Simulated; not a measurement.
# Rb2KF6V, PBE +U: a self-consistent calculation at fixed positions

Program: an electronic-structure code (development build), plane waves with its own PAW datasets. The cell is a slab in vacuum. It was generated, and needn't be a real material.

## Input

Lengths are in Å, energies in eV and positions fractional. Keys for the starting density, mixing and convergence are left out.

```yaml
crystal:
  lattice:
    - [6.337428, 0.0, 0.0]
    - [-2.923053, 13.776714, 0.0]
    - [0.0, 0.0, 18.69314242]
  atoms:
    - { symbol: Rb, position: [0.282747, 0.488065, 0.51677203], spin: 0.0 }
    - { symbol: Rb, position: [0.452907, 0.801074, 0.46370504], spin: 0.0 }
    - { symbol: K, position: [0.885369, 0.64093, 0.48712634], spin: 0.0 }
    - { symbol: F, position: [0.937578, 0.307818, 0.47443995], spin: 0.0 }
    - { symbol: F, position: [0.806067, 0.467395, 0.5209805], spin: 0.0 }
    - { symbol: F, position: [0.829112, 0.986277, 0.50645826], spin: 0.0 }
    - { symbol: F, position: [0.971215, 0.812666, 0.45471221], spin: 0.0 }
    - { symbol: F, position: [0.262957, 0.98421, 0.51001892], spin: 0.0 }
    - { symbol: F, position: [0.481653, 0.311519, 0.46942833], spin: 0.0 }
    - { symbol: V, position: [0.723118, 0.329685, 0.5452878], spin: 2.0 }
kpoints:
  mp_grid: { grid: [3, 2, 1], shift: [0.5, 0.5, 0.0] }
magnetization:
  spin_polarized: true
scf:
  occupations: { method: fermi_dirac }
hamiltonian:
  pseudopotentials: { kind: paw }
  xc: pbe
  hubbard:
    projectors: all-electron-ortho-atomic
    sites: [{ species: V, l: d, u_eff: 5.33 }]
efield:
  axis: 3
  dipole_correction: true
basis:
  ecutwfc: 420
```

## Result

- Free energy: -15831.1915 eV per cell, -1583.1192 eV per atom (its zero depends on the PAW datasets)
- Energy extrapolated to zero smearing: -15831.1357 eV per cell
- Valence electrons: 82
- k-points at the start of the run: 3
- Spin: collinear
- Total spin moment of the cell: about 1.9 μB

Electrons near each atom are the smooth valence density's integral over a sphere (radii in Å: Rb 1.40, K 1.40, F 0.96, V 1.40). The spheres may overlap, only waves up to 11 Å⁻¹ are summed, and the values aren't ionic charges. The spin moments are the program's own, from other spheres that don't overlap.

| Atom | Electrons | Spin moment, μB |
|---|---|---|
| Rb 1 | 7.42 | 0.00 |
| Rb 2 | 7.41 | 0.00 |
| K 3 | 7.86 | 0.00 |
| F 4 | 6.66 | -0.02 |
| F 5 | 6.72 | 0.01 |
| F 6 | 6.43 | -0.54 |
| F 7 | 6.61 | -0.01 |
| F 8 | 6.43 | -0.53 |
| F 9 | 6.63 | -0.03 |
| V 10 | 12.03 | 2.11 |

Eigenvalues of the Hubbard occupation matrices (spin up; spin down):

- V 10 3d: 0.09 0.12 0.97 0.99 1.00; 0.03 0.03 0.04 0.07 0.09

Long-wave Fourier components of the smooth valence density, as its integral over the cell times exp(-iG·r), in electrons:

| h k l | d, Å | Re | Im |
|---|---|---|---|
| 0 0 1 | 18.693 | -79.7 | -1.21 |
| 0 1 0 | 13.777 | -11.7 | -4.02 |
| 0 1 1 | 11.090 | 16.1 | 1.29 |
| 0 1 -1 | 11.090 | 6.50 | 6.53 |
| 0 0 2 | 9.347 | 73.0 | 2.31 |
| 0 1 2 | 7.735 | -18.9 | 1.23 |
| 0 1 -2 | 7.735 | -1.30 | -8.40 |
| 0 2 0 | 6.888 | -1.40 | 27.4 |
| 0 2 1 | 6.463 | 0.95 | -21.0 |
| 0 2 -1 | 6.463 | 0.55 | -31.6 |
| 0 0 3 | 6.231 | -63.1 | -3.18 |
| 1 0 0 | 6.199 | 7.22 | 15.7 |
| 1 -1 0 | 6.151 | -9.12 | -15.7 |
| 1 0 1 | 5.884 | -9.59 | -16.0 |

This state isn't known to be the ground state.
